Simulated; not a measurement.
# Li3AlBi2, r2SCAN: a self-consistent calculation at fixed positions

Program: an electronic-structure code (development build), plane waves with its own PAW datasets. The cell is a known structure type with other elements put in, at an estimated volume. It was generated, and needn't be a real material.

## Input

Lengths are in Å, energies in eV and positions fractional. Keys for the starting density, mixing and convergence are left out.

```yaml
crystal:
  lattice:
    - [2.25374, 3.903589, 0.0]
    - [-2.25374, 3.903589, 0.0]
    - [0.0, 0.0, 7.20349]
  atoms:
    - { symbol: Li, position: [0.3333, 0.3334, 0.647] }
    - { symbol: Li, position: [0.6667, 0.6666, 0.353] }
    - { symbol: Li, position: [0.0, 0.0, 0.5] }
    - { symbol: Al, position: [0.0, 0.0, 0.0] }
    - { symbol: Bi, position: [0.3333, 0.3334, 0.25328] }
    - { symbol: Bi, position: [0.6667, 0.6666, 0.74672] }
kpoints:
  mp_grid: { grid: [5, 5, 3], shift: [0.0, 0.0, 0.0] }
magnetization:
  spin_polarized: false
scf:
  occupations: { method: cold, width: 0.0143 }
  lower_state_search: "off"
hamiltonian:
  pseudopotentials: { kind: paw }
  xc: r2scan
basis:
  ecutwfc: 500
```

## Result

- Free energy: -25979.1442 eV per cell, -4329.8574 eV per atom (its zero depends on the PAW datasets)
- Energy extrapolated to zero smearing: -25979.1442 eV per cell
- Valence electrons: 42
- k-points at the start of the run: 24
- Spin: not polarised

Electrons near each atom are the smooth valence density's integral over a sphere (radii in Å: Li 1.40, Al 1.40, Bi 1.40). The spheres may overlap, only waves up to 11 Å⁻¹ are summed, and the values aren't ionic charges.

| Atom | Electrons |
|---|---|
| Li 1 | 2.85 |
| Li 2 | 2.85 |
| Li 3 | 2.58 |
| Al 4 | 1.60 |
| Bi 5 | 12.99 |
| Bi 6 | 12.99 |

Long-wave Fourier components of the smooth valence density, as its integral over the cell times exp(-iG·r), in electrons:

| h k l | d, Å | Re | Im |
|---|---|---|---|
| 0 0 1 | 7.204 | -4.16 | 0.00 |
| 0 1 0 | 3.904 | -9.11 | 0.00 |
| 1 0 0 | 3.904 | -9.09 | 0.00 |
| 1 1 0 | 3.904 | -9.09 | 0.00 |
| 0 0 2 | 3.602 | -17.2 | 0.00 |
| 0 1 1 | 3.432 | -12.8 | 0.00 |
| 0 1 -1 | 3.432 | 13.1 | 0.00 |
| 1 0 1 | 3.432 | -12.8 | 0.00 |
| 1 0 -1 | 3.432 | 13.1 | 0.00 |
| 1 1 1 | 3.432 | 13.1 | 0.00 |
| 1 1 -1 | 3.432 | -12.8 | 0.00 |
| 0 1 2 | 2.647 | 6.69 | 0.00 |
| 0 1 -2 | 2.647 | 11.4 | 0.00 |
| 1 0 2 | 2.647 | 6.68 | 0.00 |

This state isn't known to be the ground state.
